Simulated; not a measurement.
# Au4Sb4Se4, PBE: a self-consistent calculation at fixed positions

Program: an electronic-structure code (development build), plane waves with its own PAW datasets. The cell is a known structure type with other elements put in, then strained and with its atoms displaced. It was generated, and needn't be a real material.

## Input

Lengths are in Å, energies in eV and positions fractional. Keys for the starting density, mixing and convergence are left out.

```yaml
crystal:
  lattice:
    - [6.53321, -0.042746, -0.088367]
    - [-0.042746, 6.356757, 0.016007]
    - [-0.088367, 0.016007, 6.501258]
  atoms:
    - { symbol: Au, position: [0.989457, 0.983943, 0.988523] }
    - { symbol: Au, position: [0.506291, 0.010876, 0.491906] }
    - { symbol: Au, position: [0.490038, 0.500938, 0.006027] }
    - { symbol: Au, position: [0.00661, 0.497821, 0.503493] }
    - { symbol: Sb, position: [0.61345, 0.621165, 0.607237] }
    - { symbol: Sb, position: [0.885455, 0.374851, 0.118855] }
    - { symbol: Sb, position: [0.126881, 0.894849, 0.391084] }
    - { symbol: Sb, position: [0.384135, 0.117011, 0.887293] }
    - { symbol: Se, position: [0.384971, 0.372004, 0.388171] }
    - { symbol: Se, position: [0.124147, 0.62981, 0.882709] }
    - { symbol: Se, position: [0.874539, 0.098665, 0.620615] }
    - { symbol: Se, position: [0.62487, 0.880932, 0.116292] }
kpoints:
  mp_grid: { grid: [3, 3, 3], shift: [0.0, 0.0, 0.0] }
magnetization:
  spin_polarized: false
scf:
  occupations: { method: fermi_dirac }
  lower_state_search: "off"
hamiltonian:
  pseudopotentials: { kind: paw }
  xc: pbe
basis:
  ecutwfc: 420
```

## Result

- Free energy: -100411.8834 eV per cell, -8367.6569 eV per atom (its zero depends on the PAW datasets)
- Energy extrapolated to zero smearing: -100411.8062 eV per cell
- Valence electrons: 200
- k-points at the start of the run: 14
- Spin: not polarised

Electrons near each atom are the smooth valence density's integral over a sphere (radii in Å: Au 1.40, Sb 1.40, Se 1.40). The spheres may overlap, only waves up to 11 Å⁻¹ are summed, and the values aren't ionic charges.

| Atom | Electrons |
|---|---|
| Au 1 | 18.02 |
| Au 2 | 18.06 |
| Au 3 | 17.96 |
| Au 4 | 17.91 |
| Sb 5 | 13.08 |
| Sb 6 | 13.04 |
| Sb 7 | 13.10 |
| Sb 8 | 13.09 |
| Se 9 | 15.09 |
| Se 10 | 15.05 |
| Se 11 | 15.07 |
| Se 12 | 15.05 |

Long-wave Fourier components of the smooth valence density, as its integral over the cell times exp(-iG·r), in electrons:

| h k l | d, Å | Re | Im |
|---|---|---|---|
| 1 0 0 | 6.531 | -1.28 | -0.11 |
| 0 0 1 | 6.499 | -0.91 | 0.28 |
| 0 1 0 | 6.356 | 3.57 | 1.00 |
| 1 0 -1 | 4.670 | 0.56 | -5.94 |
| 1 -1 0 | 4.585 | 1.67 | 4.11 |
| 0 1 1 | 4.555 | -2.85 | 7.52 |
| 1 0 1 | 4.546 | 1.66 | 6.47 |
| 0 1 -1 | 4.534 | 2.13 | 4.61 |
| 1 1 0 | 4.525 | 0.84 | 10.2 |
| 1 -1 -1 | 3.787 | 17.6 | 2.71 |
| 1 1 -1 | 3.741 | 22.5 | -3.66 |
| 1 -1 1 | 3.708 | 17.1 | -0.44 |
| 1 1 1 | 3.687 | 16.4 | 6.40 |
| 2 0 0 | 3.265 | 54.9 | 1.07 |

This state isn't known to be the ground state.
